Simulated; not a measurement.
# O6Sr2CuTe, r2SCAN +U: a self-consistent calculation at fixed positions

Program: an electronic-structure code (development build), plane waves with its own PAW datasets. The cell is a slab in vacuum. It was generated, and needn't be a real material.

## Input

Lengths are in Å, energies in eV and positions fractional. Keys for the starting density, mixing and convergence are left out.

```yaml
crystal:
  lattice:
    - [5.315531, 0.0, 0.0]
    - [-2.767869, 4.97715, 0.0]
    - [0.0, 0.0, 16.990699]
  atoms:
    - { symbol: O, position: [0.23521, 0.258742, 0.018897] }
    - { symbol: O, position: [0.476486, 0.570631, 0.14736] }
    - { symbol: O, position: [0.952486, 0.514609, 0.126865] }
    - { symbol: O, position: [0.017678, 0.811567, 0.260104] }
    - { symbol: O, position: [0.442086, 0.068322, 0.134274] }
    - { symbol: O, position: [0.720857, 0.690986, 0.012764] }
    - { symbol: Sr, position: [0.892742, 0.013096, 0.140621] }
    - { symbol: Sr, position: [0.257988, 0.750619, 0.002481] }
    - { symbol: Cu, position: [0.257173, 0.662109, 0.209332] }
    - { symbol: Te, position: [0.606723, 0.397205, 0.069763] }
kpoints:
  mp_grid: { grid: [4, 4, 1], shift: [0.0, 0.5, 0.0] }
magnetization:
  spin_polarized: true
scf:
  occupations: { method: fermi_dirac, width: 0.018 }
hamiltonian:
  pseudopotentials: { kind: paw }
  xc: r2scan
  hubbard:
    projectors: all-electron-ortho-atomic
    sites: [{ species: Cu, l: d, u_eff: 5.53 }]
basis:
  ecutwfc: 500
```

## Result

- Free energy: -24144.3980 eV per cell, -2414.4398 eV per atom (its zero depends on the PAW datasets)
- Energy extrapolated to zero smearing: -24144.3980 eV per cell
- Valence electrons: 91
- k-points at the start of the run: 8
- Spin: collinear
- Total spin moment of the cell: about 1.0 μB

Electrons near each atom are the smooth valence density's integral over a sphere (radii in Å: O 0.95, Sr 1.40, Cu 1.40, Te 1.40). The spheres may overlap, only waves up to 11 Å⁻¹ are summed, and the values aren't ionic charges. The spin moments are the program's own, from other spheres that don't overlap.

| Atom | Electrons | Spin moment, μB |
|---|---|---|
| O 1 | 5.69 | -0.07 |
| O 2 | 5.81 | 0.04 |
| O 3 | 5.77 | 0.03 |
| O 4 | 5.34 | 0.91 |
| O 5 | 5.68 | -0.11 |
| O 6 | 5.86 | -0.07 |
| Sr 7 | 8.07 | 0.00 |
| Sr 8 | 7.97 | 0.00 |
| Cu 9 | 18.76 | 0.39 |
| Te 10 | 15.42 | -0.02 |

Eigenvalues of the Hubbard occupation matrices (spin up; spin down):

- Cu 9 3d: 0.96 0.99 1.00 1.00 1.00; 0.61 0.98 0.99 1.00 1.00

Long-wave Fourier components of the smooth valence density, as its integral over the cell times exp(-iG·r), in electrons:

| h k l | d, Å | Re | Im |
|---|---|---|---|
| 0 0 1 | 16.991 | 57.8 | -53.2 |
| 0 0 2 | 8.495 | 3.84 | -48.0 |
| 0 0 3 | 5.664 | -9.85 | -11.3 |
| 0 1 0 | 4.977 | -17.4 | 18.6 |
| 0 1 1 | 4.776 | 3.20 | 12.5 |
| 0 1 -1 | 4.776 | -28.3 | -6.67 |
| 1 -1 0 | 4.732 | -4.31 | -5.82 |
| 1 0 0 | 4.646 | -5.61 | -13.4 |
| 1 -1 1 | 4.558 | 3.70 | 1.76 |
| 1 -1 -1 | 4.558 | 2.68 | -15.7 |
| 1 0 1 | 4.481 | -20.9 | -2.39 |
| 1 0 -1 | 4.481 | 2.07 | -1.89 |
| 0 1 2 | 4.294 | -2.37 | -4.96 |
| 0 1 -2 | 4.294 | -3.50 | -26.3 |

This state isn't known to be the ground state.
